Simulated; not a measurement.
# NaBr, a composed functional: a self-consistent calculation at fixed positions

Program: an electronic-structure code (development build), plane waves with its own PAW datasets. The cell is a known structure type with other elements put in, at an estimated volume. It was generated, and needn't be a real material.

## Input

Lengths are in Å, energies in eV and positions fractional. Keys for the starting density, mixing and convergence are left out.

```yaml
crystal:
  lattice:
    - [3.785098, 0.0, 0.0]
    - [0.0, 3.785098, 0.0]
    - [0.0, 0.0, 3.785098]
  atoms:
    - { symbol: Na, position: [0.0, 0.0, 0.0] }
    - { symbol: Br, position: [0.5, 0.5, 0.5] }
kpoints:
  mp_grid: { grid: [5, 5, 5], shift: [0.0, 0.0, 0.0] }
magnetization:
  spin_polarized: false
scf:
  occupations: { method: fermi_dirac }
  lower_state_search: "off"
hamiltonian:
  pseudopotentials: { kind: paw }
  xc: { exchange: r2scan, correlation: pbesol }
basis:
  ecutwfc: 500
```

## Result

- Free energy: -4292.9242 eV per cell, -2146.4621 eV per atom (its zero depends on the PAW datasets)
- Energy extrapolated to zero smearing: -4292.9242 eV per cell
- Valence electrons: 16
- k-points at the start of the run: 10
- Spin: not polarised

Electrons near each atom are the smooth valence density's integral over a sphere (radii in Å: Na 1.40, Br 1.40). The spheres may overlap, only waves up to 11 Å⁻¹ are summed, and the values aren't ionic charges.

| Atom | Electrons |
|---|---|
| Na 1 | 8.11 |
| Br 2 | 6.14 |

Long-wave Fourier components of the smooth valence density, as the integral over the cell of the density times exp(-iG·r), in electrons:

| h k l | d, Å | Re | Im |
|---|---|---|---|
| 0 0 1 | 3.785 | 3.02 | 0.00 |
| 0 1 0 | 3.785 | 3.02 | 0.00 |
| 1 0 0 | 3.785 | 3.02 | 0.00 |
| 0 1 1 | 2.676 | 8.58 | 0.00 |
| 0 1 -1 | 2.676 | 8.58 | 0.00 |
| 1 0 1 | 2.676 | 8.58 | 0.00 |
| 1 0 -1 | 2.676 | 8.58 | 0.00 |
| 1 1 0 | 2.676 | 8.58 | 0.00 |
| 1 -1 0 | 2.676 | 8.58 | 0.00 |
| 1 1 1 | 2.185 | 4.59 | 0.00 |
| 1 1 -1 | 2.185 | 4.59 | 0.00 |
| 1 -1 1 | 2.185 | 4.59 | 0.00 |
| 1 -1 -1 | 2.185 | 4.59 | 0.00 |
| 0 0 2 | 1.893 | 5.60 | 0.00 |

This state isn't known to be the ground state.
